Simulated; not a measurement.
# F2S2Nd2, PBE with spin-orbit coupling: a self-consistent calculation at fixed positions

Program: an electronic-structure code (development build), plane waves with its own PAW datasets. The cell is a known structure type with other elements put in, then strained and with its atoms displaced. It was generated, and needn't be a real material.

## Input

Lengths are in Å, energies in eV and positions fractional. Keys for the starting density, mixing and convergence are left out.

```yaml
crystal:
  lattice:
    - [3.889491, 0.049238, -0.079333]
    - [0.049238, 3.947407, -0.085483]
    - [-0.143697, -0.154836, 7.170073]
  atoms:
    - { symbol: F, position: [0.739263, 0.248331, 0.000199] }
    - { symbol: F, position: [0.238902, 0.75641, 0.004321] }
    - { symbol: S, position: [0.242689, 0.259042, 0.636809] }
    - { symbol: S, position: [0.765964, 0.750331, 0.358318] }
    - { symbol: Nd, position: [0.232588, 0.261765, 0.213703], spin: 3, spin_axis: [-0.02003, -0.02159, 0.99957] }
    - { symbol: Nd, position: [0.736418, 0.739528, 0.774573], spin: 3, spin_axis: [-0.02003, -0.02159, 0.99957] }
kpoints:
  mp_grid: { grid: [5, 5, 3], shift: [0.5, 0.0, 0.0] }
magnetization:
  noncollinear: true
  spin_orbit: true
scf:
  occupations: { method: fermi_dirac, width: 0.0837 }
hamiltonian:
  pseudopotentials: { kind: paw_fr }
  xc: pbe
basis:
  ecutwfc: 420
```

## Result

- Free energy: -18109.0764 eV per cell, -3018.1794 eV per atom (its zero depends on the PAW datasets)
- Energy extrapolated to zero smearing: -18109.0575 eV per cell
- Valence electrons: 54
- k-points at the start of the run: 75
- Spin: spinor wavefunctions
- Total spin moment of the cell: about (3.9, -4.3, 0.0) μB

Electrons near each atom are the smooth valence density's integral over a sphere (radii in Å: F 0.96, S 1.32, Nd 1.40). The spheres may overlap, only waves up to 11 Å⁻¹ are summed, and the values aren't ionic charges. The spin moments are the program's own, under a smooth weight round each atom that overlaps its neighbours', so an atom can show some of a neighbour's spin and they needn't add up to the total.

| Atom | Electrons | Spin moment (x, y, z), μB |
|---|---|---|
| F 1 | 6.72 | 0.03, -0.03, 0.00 |
| F 2 | 6.72 | 0.03, -0.03, 0.00 |
| S 3 | 5.36 | -0.04, 0.05, 0.00 |
| S 4 | 5.35 | -0.05, 0.05, 0.00 |
| Nd 5 | 11.42 | 1.86, -2.02, -0.06 |
| Nd 6 | 11.41 | 1.84, -2.08, 0.07 |

Long-wave Fourier components of the smooth valence density, as the integral over the cell of the density times exp(-iG·r), in electrons:

| h k l | d, Å | Re | Im |
|---|---|---|---|
| 0 0 1 | 7.161 | 11.1 | -0.14 |
| 0 1 0 | 3.944 | -1.14 | 0.01 |
| 1 0 0 | 3.886 | 0.76 | 0.01 |
| 0 0 2 | 3.580 | -4.19 | -1.46 |
| 0 1 -1 | 3.518 | 10.1 | -0.39 |
| 1 0 -1 | 3.474 | 9.81 | 1.17 |
| 0 1 1 | 3.394 | -9.32 | -0.58 |
| 1 0 1 | 3.360 | -9.94 | -2.03 |
| 1 1 0 | 2.802 | -6.07 | -0.27 |
| 1 -1 0 | 2.736 | 5.56 | 0.30 |
| 0 1 -2 | 2.709 | 9.34 | -0.65 |
| 1 0 -2 | 2.687 | 8.51 | -0.12 |
| 1 1 -1 | 2.663 | 10.0 | 0.36 |
| 0 1 2 | 2.597 | -6.62 | -0.25 |

This state isn't known to be the ground state. An open f shell has many self-consistent states, and a run often ends in a higher one.
